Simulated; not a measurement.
# FeCo2S4, PBE +U: a self-consistent calculation at fixed positions

Program: an electronic-structure code (development build), plane waves with its own PAW datasets. The cell is a known structure type with other elements put in, at an estimated volume. It was generated, and needn't be a real material.

## Input

Lengths are in Å, energies in eV and positions fractional. Keys for the starting density, mixing and convergence are left out.

```yaml
crystal:
  lattice:
    - [0.0, 5.13761058, 0.0]
    - [5.13761058, 0.0, 0.0]
    - [2.56880479, 2.56880479, -5.08812941]
  atoms:
    - { symbol: Fe, position: [0.0, 0.0, 0.0], spin: 4.0 }
    - { symbol: Co, position: [0.75, 0.25, 0.5], spin: -3.0 }
    - { symbol: S, position: [0.38, 0.39, 0.74] }
    - { symbol: S, position: [0.61, 0.12, 0.26] }
    - { symbol: S, position: [0.88, 0.87, 0.74] }
    - { symbol: S, position: [0.13, 0.62, 0.26] }
    - { symbol: Co, position: [0.5, 0.5, 0.0], spin: 3.0 }
  symmetry: { detect: false, time_reversal: true }
kpoints:
  mp_grid: { grid: [4, 4, 4], shift: [0.0, 0.0, 0.0] }
magnetization:
  spin_polarized: true
scf:
  occupations: { method: fermi_dirac }
  lower_state_search: "off"
hamiltonian:
  pseudopotentials: { kind: paw }
  xc: pbe
  hubbard:
    projectors: all-electron-ortho-atomic
    sites:
      - { species: Co, l: d, u_eff: 1.75 }
      - { species: Fe, l: d, u_eff: 6.6 }
basis:
  ecutwfc: 420
```

## Result

- Free energy: -18337.6931 eV per cell, -2619.6704 eV per atom (its zero depends on the PAW datasets)
- Energy extrapolated to zero smearing: -18337.6227 eV per cell
- Valence electrons: 74
- k-points at the start of the run: 36
- Spin: collinear
- Total spin moment of the cell: about 2.7 μB

Electrons near each atom are the smooth valence density's integral over a sphere (radii in Å: Fe 1.40, Co 1.39, S 1.32). The spheres may overlap, only waves up to 11 Å⁻¹ are summed, and the values aren't ionic charges. The spin moments are the program's own, from other spheres that don't overlap.

| Atom | Electrons | Spin moment, μB |
|---|---|---|
| Fe 1 | 15.54 | 3.32 |
| Co 2 | 16.79 | -2.11 |
| S 3 | 5.45 | -0.10 |
| S 4 | 5.45 | -0.10 |
| S 5 | 5.45 | -0.10 |
| S 6 | 5.45 | -0.10 |
| Co 7 | 16.81 | 1.78 |

Long-wave Fourier components of the smooth valence density, as the integral over the cell of the density times exp(-iG·r), in electrons:

| h k l | d, Å | Re | Im |
|---|---|---|---|
| 0 0 1 | 5.088 | 12.7 | 0.00 |
| 0 1 0 | 4.586 | -1.54 | -14.2 |
| 1 0 0 | 4.586 | -1.54 | 14.2 |
| 0 1 1 | 4.586 | -1.54 | 14.2 |
| 1 0 1 | 4.586 | -1.54 | -14.2 |
| 1 -1 0 | 3.633 | 12.4 | 0.00 |
| 1 1 1 | 3.633 | 12.4 | 0.00 |
| 1 1 0 | 2.957 | 36.0 | 10.2 |
| 1 -1 1 | 2.957 | 36.0 | 10.2 |
| 1 -1 -1 | 2.957 | 36.0 | -10.2 |
| 1 1 2 | 2.957 | 36.0 | -10.2 |
| 0 1 -1 | 2.831 | -1.00 | 12.2 |
| 1 0 -1 | 2.831 | -1.00 | -12.2 |
| 0 1 2 | 2.831 | -1.00 | -12.2 |

This state isn't known to be the ground state.
